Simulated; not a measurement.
# NbO6Ba2Ga, r2SCAN with spin-orbit coupling: a self-consistent calculation at fixed positions

Program: an electronic-structure code (development build), plane waves with its own PAW datasets. The cell is a known structure type with other elements put in, at an estimated volume. It was generated, and needn't be a real material.

## Input

Lengths are in Å, energies in eV and positions fractional. Keys for the starting density, mixing and convergence are left out.

```yaml
crystal:
  lattice:
    - [0.0, 5.943754, 0.0]
    - [5.943754, 0.0, 0.0]
    - [2.971877, 2.971877, -4.21215]
  atoms:
    - { symbol: Nb, position: [0.5, 0.5, 0.0] }
    - { symbol: O, position: [0.292, 0.242, 0.0] }
    - { symbol: O, position: [0.242, 0.708, 0.0] }
    - { symbol: O, position: [0.708, 0.758, 0.0] }
    - { symbol: O, position: [0.758, 0.292, 0.0] }
    - { symbol: Ba, position: [0.75, 0.25, 0.5] }
    - { symbol: Ba, position: [0.25, 0.75, 0.5] }
    - { symbol: O, position: [0.271, 0.271, 0.458] }
    - { symbol: O, position: [0.729, 0.729, 0.542] }
    - { symbol: Ga, position: [0.0, 0.0, 0.0] }
kpoints:
  mp_grid: { grid: [4, 4, 4], shift: [0.0, 0.0, 0.0] }
magnetization:
  noncollinear: true
  spin_orbit: true
scf:
  occupations: { method: fermi_dirac }
hamiltonian:
  pseudopotentials: { kind: paw_fr }
  xc: r2scan
basis:
  ecutwfc: 500
```

## Result

- Free energy: -23671.3311 eV per cell, -2367.1331 eV per atom (its zero depends on the PAW datasets)
- Energy extrapolated to zero smearing: -23671.3310 eV per cell
- Valence electrons: 82
- k-points at the start of the run: 64 (the crystal's symmetry wasn't imposed)
- Spin: spinor wavefunctions, with every site's spin moment under 0.01 μB

Electrons near each atom are the smooth valence density's integral over a sphere (radii in Å: Nb 1.40, O 0.95, Ba 1.40, Ga 1.40). The spheres may overlap, only waves up to 11 Å⁻¹ are summed, and the values aren't ionic charges.

| Atom | Electrons |
|---|---|
| Nb 1 | 12.30 |
| O 2 | 5.70 |
| O 3 | 5.70 |
| O 4 | 5.70 |
| O 5 | 5.70 |
| Ba 6 | 7.36 |
| Ba 7 | 7.36 |
| O 8 | 5.71 |
| O 9 | 5.71 |
| Ga 10 | 11.60 |

Long-wave Fourier components of the smooth valence density, as its integral over the cell times exp(-iG·r), in electrons:

| h k l | d, Å | Re | Im |
|---|---|---|---|
| 0 1 0 | 4.857 | -2.53 | 0.00 |
| 0 1 1 | 4.857 | -2.53 | 0.00 |
| 1 0 0 | 4.857 | -2.53 | 0.00 |
| 1 0 1 | 4.857 | -2.53 | 0.00 |
| 0 0 1 | 4.212 | 19.1 | 0.00 |
| 1 1 1 | 4.203 | 18.4 | 0.00 |
| 1 -1 0 | 4.203 | 18.4 | 0.00 |
| 1 1 0 | 2.975 | 13.1 | 0.00 |
| 1 1 2 | 2.975 | 13.1 | 0.00 |
| 1 -1 1 | 2.975 | 13.1 | 0.00 |
| 1 -1 -1 | 2.975 | 13.1 | 0.00 |
| 0 2 1 | 2.972 | 14.3 | 0.00 |
| 2 0 1 | 2.972 | 14.3 | 0.00 |
| 0 1 2 | 2.539 | 4.19 | 0.00 |

This state isn't known to be the ground state.
